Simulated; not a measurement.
# NaZn3NiAs3, r2SCAN: a self-consistent calculation at fixed positions

Program: an electronic-structure code (development build), plane waves with its own PAW datasets. The cell is a crystal's, with a point defect. It was generated, and needn't be a real material.

## Input

Lengths are in Å, energies in eV and positions fractional. Keys for the starting density, mixing and convergence are left out.

```yaml
crystal:
  lattice:
    - [1.940131, 3.666003, 0.011251]
    - [-2.087499, 3.751086, 0.058647]
    - [-0.07539, -2.366345, 11.653517]
  atoms:
    - { symbol: Na, position: [0.459807, 0.56672, 0.50195] }
    - { symbol: Zn, position: [0.113128, 0.095297, 0.279447] }
    - { symbol: Ni, position: [0.92244, 0.904591, 0.730124] }
    - { symbol: Zn, position: [0.287729, 0.262759, 0.908026] }
    - { symbol: Zn, position: [0.790785, 0.643586, 0.086139] }
    - { symbol: As, position: [0.258449, 0.207092, 0.67836] }
    - { symbol: As, position: [0.883507, 0.624491, 0.319093] }
    - { symbol: As, position: [0.021873, 0.996876, 0.007119] }
kpoints:
  mp_grid: { grid: [5, 5, 2], shift: [0.5, 0.5, 0.5] }
magnetization:
  spin_polarized: false
scf:
  occupations: { method: fermi_dirac }
  lower_state_search: "off"
hamiltonian:
  pseudopotentials: { kind: paw }
  xc: r2scan
basis:
  ecutwfc: 500
```

## Result

- Free energy: -31903.9344 eV per cell, -3987.9918 eV per atom (its zero depends on the PAW datasets)
- Energy extrapolated to zero smearing: -31903.8640 eV per cell
- Valence electrons: 108
- k-points at the start of the run: 25
- Spin: not polarised

Electrons near each atom are the smooth valence density's integral over a sphere (radii in Å: Na 1.40, Zn 1.40, Ni 1.38, As 1.40). The spheres may overlap, only waves up to 11 Å⁻¹ are summed, and the values aren't ionic charges.

| Atom | Electrons |
|---|---|
| Na 1 | 8.22 |
| Zn 2 | 11.69 |
| Ni 3 | 17.37 |
| Zn 4 | 11.07 |
| Zn 5 | 11.14 |
| As 6 | 14.06 |
| As 7 | 14.51 |
| As 8 | 14.17 |

Long-wave Fourier components of the smooth valence density, as its integral over the cell times exp(-iG·r), in electrons:

| h k l | d, Å | Re | Im |
|---|---|---|---|
| 0 0 1 | 11.673 | 8.72 | 5.76 |
| 0 0 2 | 5.837 | -12.4 | -1.52 |
| 0 0 3 | 3.891 | 35.5 | -6.78 |
| 1 1 -1 | 3.678 | 20.5 | -4.12 |
| 1 1 0 | 3.639 | -12.1 | -1.07 |
| 0 1 0 | 3.590 | 12.9 | 1.42 |
| 0 1 -1 | 3.506 | -0.87 | -19.2 |
| 1 0 0 | 3.457 | 31.5 | -5.93 |
| 1 0 -1 | 3.418 | -1.46 | 7.16 |
| 1 1 -2 | 3.391 | 17.2 | -3.63 |
| 0 1 1 | 3.362 | 22.7 | 13.1 |
| 1 1 1 | 3.300 | -23.9 | 3.74 |
| 1 0 1 | 3.220 | 24.0 | -2.42 |
| 0 1 -2 | 3.165 | -17.4 | 5.92 |

This state isn't known to be the ground state.
